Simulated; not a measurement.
# Sc2Ru2O6, RPBE: a self-consistent calculation at fixed positions

Program: an electronic-structure code (development build), plane waves with its own PAW datasets. The cell is a known structure type with other elements put in, at an estimated volume. It was generated, and needn't be a real material.

## Input

Lengths are in Å, energies in eV and positions fractional. Keys for the starting density, mixing and convergence are left out.

```yaml
crystal:
  lattice:
    - [2.596724, 4.497657, 0.0]
    - [-2.596724, 4.497657, 0.0]
    - [0.0, -2.998435, 4.642434]
  atoms:
    - { symbol: Sc, position: [0.2105, 0.2105, 0.6315] }
    - { symbol: Sc, position: [0.7105, 0.7105, 0.1315] }
    - { symbol: Ru, position: [0.0, 0.0, 0.0] }
    - { symbol: Ru, position: [0.5, 0.5, 0.5] }
    - { symbol: O, position: [0.1205, 0.3997, 0.3135] }
    - { symbol: O, position: [0.7933, 0.1205, 0.3135] }
    - { symbol: O, position: [0.3997, 0.7933, 0.3135] }
    - { symbol: O, position: [0.2933, 0.8997, 0.8135] }
    - { symbol: O, position: [0.8997, 0.6205, 0.8135] }
    - { symbol: O, position: [0.6205, 0.2933, 0.8135] }
kpoints:
  mp_grid: { grid: [4, 4, 4], shift: [0.0, 0.0, 0.0] }
magnetization:
  spin_polarized: false
scf:
  occupations: { method: fermi_dirac, width: 0.0945 }
  lower_state_search: "off"
hamiltonian:
  pseudopotentials: { kind: paw }
  xc: rpbe
basis:
  ecutwfc: 420
```

## Result

- Free energy: -19472.3108 eV per cell, -1947.2311 eV per atom (its zero depends on the PAW datasets)
- Energy extrapolated to zero smearing: -19472.1790 eV per cell
- Valence electrons: 90
- k-points at the start of the run: 13
- Spin: not polarised

Electrons near each atom are the smooth valence density's integral over a sphere (radii in Å: Sc 1.40, Ru 1.40, O 0.95). The spheres may overlap, only waves up to 11 Å⁻¹ are summed, and the values aren't ionic charges.

| Atom | Electrons |
|---|---|
| Sc 1 | 10.13 |
| Sc 2 | 10.13 |
| Ru 3 | 15.63 |
| Ru 4 | 15.63 |
| O 5 | 5.78 |
| O 6 | 5.78 |
| O 7 | 5.78 |
| O 8 | 5.78 |
| O 9 | 5.78 |
| O 10 | 5.78 |

Long-wave Fourier components of the smooth valence density, as its integral over the cell times exp(-iG·r), in electrons:

| h k l | d, Å | Re | Im |
|---|---|---|---|
| 0 1 -1 | 3.778 | 11.8 | 10.1 |
| 1 0 -1 | 3.778 | 11.8 | 10.1 |
| 1 1 0 | 3.778 | 11.8 | -10.1 |
| 1 1 -2 | 2.753 | 21.0 | -9.42 |
| 0 1 1 | 2.753 | 21.0 | 9.42 |
| 1 0 1 | 2.753 | 21.0 | 9.42 |
| 1 2 -1 | 2.597 | 16.2 | 0.00 |
| 2 1 -1 | 2.597 | 16.2 | 0.00 |
| 1 -1 0 | 2.597 | 16.2 | 0.00 |
| 0 0 2 | 2.321 | -1.46 | 5.77 |
| 1 2 -2 | 2.266 | -16.3 | -6.85 |
| 2 1 -2 | 2.266 | 16.3 | 6.85 |
| 1 2 0 | 2.266 | 16.3 | -6.85 |
| 1 -1 1 | 2.266 | 16.3 | -6.85 |

This state isn't known to be the ground state.
